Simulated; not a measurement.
# SnTl2As2S6, a composed functional: a self-consistent calculation at fixed positions

Program: an electronic-structure code (development build), plane waves with its own PAW datasets. The cell is strained, with displaced atoms. It was generated, and needn't be a real material.

## Input

Lengths are in Å, energies in eV and positions fractional. Keys for the starting density, mixing and convergence are left out.

```yaml
crystal:
  lattice:
    - [6.731396, -0.058495, -0.148738]
    - [-3.416356, 6.072774, -0.078988]
    - [-0.159515, -0.189912, 7.024098]
  atoms:
    - { symbol: Sn, position: [0.988134, 0.988418, 0.026538] }
    - { symbol: Tl, position: [0.347631, 0.654946, 0.390599] }
    - { symbol: Tl, position: [0.660312, 0.331093, 0.612064] }
    - { symbol: As, position: [0.33358, 0.653892, 0.915777] }
    - { symbol: As, position: [0.681549, 0.327043, 0.066128] }
    - { symbol: S, position: [0.211694, 0.327409, 0.781382] }
    - { symbol: S, position: [0.665898, 0.883453, 0.784278] }
    - { symbol: S, position: [0.115309, 0.778757, 0.762544] }
    - { symbol: S, position: [0.796719, 0.651505, 0.227024] }
    - { symbol: S, position: [0.328872, 0.118163, 0.233773] }
    - { symbol: S, position: [0.868505, 0.210956, 0.225075] }
kpoints:
  mp_grid: { grid: [3, 3, 3], shift: [0.0, 0.0, 0.0] }
magnetization:
  spin_polarized: false
scf:
  occupations: { method: fermi_dirac, width: 0.0706 }
  lower_state_search: "off"
hamiltonian:
  pseudopotentials: { kind: paw }
  xc: { exchange: r2scan, correlation: pbe }
basis:
  ecutwfc: 500
```

## Result

- Free energy: -44118.8356 eV per cell, -4010.8032 eV per atom (its zero depends on the PAW datasets)
- Energy extrapolated to zero smearing: -44118.8355 eV per cell
- Valence electrons: 106
- k-points at the start of the run: 14
- Spin: not polarised

Electrons near each atom are the smooth valence density's integral over a sphere (radii in Å: Sn 1.40, Tl 1.40, As 1.40, S 1.32). The spheres may overlap, only waves up to 11 Å⁻¹ are summed, and the values aren't ionic charges.

| Atom | Electrons |
|---|---|
| Sn 1 | 12.19 |
| Tl 2 | 11.12 |
| Tl 3 | 11.14 |
| As 4 | 14.24 |
| As 5 | 14.20 |
| S 6 | 5.39 |
| S 7 | 5.38 |
| S 8 | 5.29 |
| S 9 | 5.38 |
| S 10 | 5.32 |
| S 11 | 5.52 |

Long-wave Fourier components of the smooth valence density, as the integral over the cell of the density times exp(-iG·r), in electrons:

| h k l | d, Å | Re | Im |
|---|---|---|---|
| 0 0 1 | 7.012 | 23.6 | -0.53 |
| 0 1 0 | 6.036 | -9.07 | -0.73 |
| 1 -1 0 | 5.923 | -7.28 | 1.40 |
| 1 0 0 | 5.829 | -7.56 | 1.82 |
| 0 1 -1 | 4.699 | 13.1 | 1.97 |
| 1 0 -1 | 4.633 | 2.67 | 4.65 |
| 1 -1 -1 | 4.556 | 11.2 | 2.77 |
| 1 -1 1 | 4.494 | 0.49 | -0.71 |
| 0 1 1 | 4.459 | 1.78 | -2.72 |
| 1 0 1 | 4.346 | 14.7 | -0.43 |
| 0 0 2 | 3.506 | 5.37 | -1.08 |
| 1 -2 0 | 3.482 | 38.7 | -4.77 |
| 1 1 0 | 3.425 | 38.9 | 2.02 |
| 2 -1 0 | 3.363 | 38.1 | -5.36 |

This state isn't known to be the ground state.
